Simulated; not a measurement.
# Gd3Sb7Ag2, a composed functional: a self-consistent calculation at fixed positions

Program: an electronic-structure code (development build), plane waves with its own PAW datasets. The cell is a known structure type with other elements put in, at an estimated volume. It was generated, and needn't be a real material.

## Input

Lengths are in Å, energies in eV and positions fractional. Keys for the starting density, mixing and convergence are left out.

```yaml
crystal:
  lattice:
    - [3.172913, 5.495646, 0.0]
    - [-3.172913, 5.495646, 0.0]
    - [0.0, -3.66376, 10.024644]
  atoms:
    - { symbol: Gd, position: [0.0, 0.0, 0.0] }
    - { symbol: Gd, position: [0.1419, 0.1419, 0.4257] }
    - { symbol: Gd, position: [0.8581, 0.8581, 0.5743] }
    - { symbol: Sb, position: [0.5859, 0.0798, 0.2516] }
    - { symbol: Sb, position: [0.5859, 0.5859, 0.2516] }
    - { symbol: Sb, position: [0.0798, 0.5859, 0.2516] }
    - { symbol: Sb, position: [0.4141, 0.9202, 0.7484] }
    - { symbol: Sb, position: [0.9202, 0.4141, 0.7484] }
    - { symbol: Sb, position: [0.4141, 0.4141, 0.7484] }
    - { symbol: Sb, position: [0.5, 0.5, 0.5] }
    - { symbol: Ag, position: [0.3357, 0.3357, 0.0071] }
    - { symbol: Ag, position: [0.6643, 0.6643, 0.9929] }
kpoints:
  mp_grid: { grid: [4, 4, 2], shift: [0.5, 0.5, 0.5] }
magnetization:
  spin_polarized: false
scf:
  occupations: { method: fermi_dirac }
  lower_state_search: standard
hamiltonian:
  pseudopotentials: { kind: paw }
  xc: { exchange: r2scan, correlation: pbe }
basis:
  ecutwfc: 500
```

## Result

- Free energy: -88711.6345 eV per cell, -7392.6362 eV per atom (its zero depends on the PAW datasets)
- Energy extrapolated to zero smearing: -88711.4621 eV per cell
- Valence electrons: 197
- k-points at the start of the run: 16 (the crystal's symmetry wasn't imposed)
- Spin: not polarised

Electrons near each atom are the smooth valence density's integral over a sphere (radii in Å: Gd 1.40, Sb 1.40, Ag 1.40). The spheres may overlap, only waves up to 11 Å⁻¹ are summed, and the values aren't ionic charges.

| Atom | Electrons |
|---|---|
| Gd 1 | 15.71 |
| Gd 2 | 15.77 |
| Gd 3 | 15.77 |
| Sb 4 | 13.06 |
| Sb 5 | 13.05 |
| Sb 6 | 13.06 |
| Sb 7 | 13.06 |
| Sb 8 | 13.06 |
| Sb 9 | 13.05 |
| Sb 10 | 13.08 |
| Ag 11 | 17.95 |
| Ag 12 | 17.95 |

Long-wave Fourier components of the smooth valence density, as its integral over the cell times exp(-iG·r), in electrons:

| h k l | d, Å | Re | Im |
|---|---|---|---|
| 0 0 1 | 10.025 | 8.13 | 0.00 |
| 0 1 0 | 5.406 | -17.2 | 0.00 |
| 1 0 0 | 5.406 | -17.2 | 0.00 |
| 1 1 -1 | 5.406 | -17.2 | 0.00 |
| 1 1 0 | 5.162 | -8.26 | 0.00 |
| 0 1 -1 | 5.162 | -8.23 | 0.00 |
| 1 0 -1 | 5.162 | -8.23 | 0.00 |
| 0 0 2 | 5.012 | 3.05 | 0.00 |
| 0 1 1 | 4.437 | -4.18 | 0.00 |
| 1 0 1 | 4.437 | -4.18 | 0.00 |
| 1 1 -2 | 4.437 | -4.20 | 0.00 |
| 1 1 1 | 4.057 | 0.92 | 0.00 |
| 0 1 -2 | 4.057 | 0.92 | 0.00 |
| 1 0 -2 | 4.057 | 0.92 | 0.00 |

This state isn't known to be the ground state.
